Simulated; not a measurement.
# DyRu3B2, PBE: a self-consistent calculation at fixed positions

Program: an electronic-structure code (development build), plane waves with its own PAW datasets. The cell matches entry 1510662 of the Crystallography Open Database, at 1.022 times its volume per atom.

## Input

Lengths are in Å, energies in eV and positions fractional. Keys for the starting density, mixing and convergence are left out.

```yaml
crystal:
  lattice:
    - [5.524686, 0.0, 0.0]
    - [-2.762343, 4.784519, 0.0]
    - [0.0, 0.0, 3.032786]
  atoms:
    - { symbol: Dy, position: [0.0, 0.0, 0.0] }
    - { symbol: Ru, position: [0.5, 0.0, 0.5] }
    - { symbol: Ru, position: [0.5, 0.5, 0.5] }
    - { symbol: Ru, position: [0.0, 0.5, 0.5] }
    - { symbol: B, position: [0.3333, 0.6667, 0.0] }
    - { symbol: B, position: [0.6666, 0.3333, 0.0] }
kpoints:
  mp_grid: { grid: [4, 4, 6], shift: [0.0, 0.0, 0.0] }
magnetization:
  spin_polarized: false
scf:
  occupations: { method: fermi_dirac, width: 0.0189 }
  lower_state_search: "off"
hamiltonian:
  pseudopotentials: { kind: paw }
  xc: pbe
basis:
  ecutwfc: 420
```

## Result

- Free energy: -28551.8538 eV per cell, -4758.6423 eV per atom (its zero depends on the PAW datasets)
- Energy extrapolated to zero smearing: -28551.8360 eV per cell
- Valence electrons: 74
- k-points at the start of the run: 28
- Spin: not polarised

Electrons near each atom are the smooth valence density's integral over a sphere (radii in Å: Dy 1.40, Ru 1.40, B 1.15). The spheres may overlap, only waves up to 11 Å⁻¹ are summed, and the values aren't ionic charges.

| Atom | Electrons |
|---|---|
| Dy 1 | 17.97 |
| Ru 2 | 15.47 |
| Ru 3 | 15.46 |
| Ru 4 | 15.46 |
| B 5 | 3.12 |
| B 6 | 3.12 |

Long-wave Fourier components of the smooth valence density, as its integral over the cell times exp(-iG·r), in electrons:

| h k l | d, Å | Re | Im |
|---|---|---|---|
| 0 1 0 | 4.785 | 1.08 | 0.00 |
| 1 0 0 | 4.785 | 1.08 | 0.00 |
| 1 -1 0 | 4.785 | 1.08 | 0.00 |
| 0 0 1 | 3.033 | -13.6 | 0.00 |
| 1 1 0 | 2.762 | 5.21 | 0.00 |
| 1 -2 0 | 2.762 | 5.21 | 0.00 |
| 2 -1 0 | 2.762 | 5.21 | 0.00 |
| 0 1 1 | 2.562 | 18.3 | 0.00 |
| 0 1 -1 | 2.562 | 18.3 | 0.00 |
| 1 0 1 | 2.562 | 18.3 | 0.00 |
| 1 0 -1 | 2.562 | 18.3 | 0.00 |
| 1 -1 1 | 2.562 | 18.3 | 0.00 |
| 1 -1 -1 | 2.562 | 18.3 | 0.00 |
| 0 2 0 | 2.392 | 32.0 | 0.00 |

This state isn't known to be the ground state.
